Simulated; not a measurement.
# YbGe2Ga2, PBE: a self-consistent calculation at fixed positions

Program: an electronic-structure code (development build), plane waves with its own PAW datasets. The cell is disordered. It was generated, and needn't be a real material.

## Input

Lengths are in Å, energies in eV and positions fractional. Keys for the starting density, mixing and convergence are left out.

```yaml
crystal:
  lattice:
    - [4.966017, 1.247832, 0.383378]
    - [0.203472, 4.813882, 0.011437]
    - [-0.132927, 0.132351, 4.302411]
  atoms:
    - { symbol: Yb, position: [0.668622, 0.086262, 0.120536] }
    - { symbol: Ge, position: [0.013492, 0.477128, 0.080012] }
    - { symbol: Ge, position: [0.347262, 0.690736, 0.285937] }
    - { symbol: Ga, position: [0.21655, 0.040275, 0.735851] }
    - { symbol: Ga, position: [0.757902, 0.474687, 0.601185] }
kpoints:
  mp_grid: { grid: [4, 4, 4], shift: [0.0, 0.5, 0.5] }
magnetization:
  spin_polarized: false
scf:
  occupations: { method: fermi_dirac }
  lower_state_search: "off"
hamiltonian:
  pseudopotentials: { kind: paw }
  xc: pbe
basis:
  ecutwfc: 420
```

## Result

- Free energy: -29951.2459 eV per cell, -5990.2492 eV per atom (its zero depends on the PAW datasets)
- Energy extrapolated to zero smearing: -29951.1837 eV per cell
- Valence electrons: 78
- k-points at the start of the run: 32
- Spin: not polarised

Electrons near each atom are the smooth valence density's integral over a sphere (radii in Å: Yb 1.40, Ge 1.40, Ga 1.40). The spheres may overlap, only waves up to 11 Å⁻¹ are summed, and the values aren't ionic charges.

| Atom | Electrons |
|---|---|
| Yb 1 | 22.08 |
| Ge 2 | 13.11 |
| Ge 3 | 13.01 |
| Ga 4 | 11.98 |
| Ga 5 | 12.14 |

Long-wave Fourier components of the smooth valence density, as its integral over the cell times exp(-iG·r), in electrons:

| h k l | d, Å | Re | Im |
|---|---|---|---|
| 1 0 0 | 4.919 | -2.06 | 7.18 |
| 0 1 0 | 4.619 | 1.00 | -5.52 |
| 0 0 1 | 4.300 | 12.1 | -13.1 |
| 1 1 0 | 3.974 | 0.99 | -5.05 |
| 1 0 1 | 3.312 | 8.95 | 14.1 |
| 0 1 1 | 3.175 | 14.9 | -6.40 |
| 1 0 -1 | 3.167 | -1.93 | -3.57 |
| 0 1 -1 | 3.120 | 3.73 | -10.0 |
| 1 1 1 | 2.997 | 12.0 | 15.3 |
| 1 -1 0 | 2.974 | -26.7 | 1.32 |
| 1 1 -1 | 2.846 | -33.1 | 23.8 |
| 2 1 0 | 2.481 | -27.7 | -12.9 |
| 1 -1 1 | 2.464 | 10.3 | 32.1 |
| 2 0 0 | 2.459 | -17.3 | -8.08 |

This state isn't known to be the ground state.
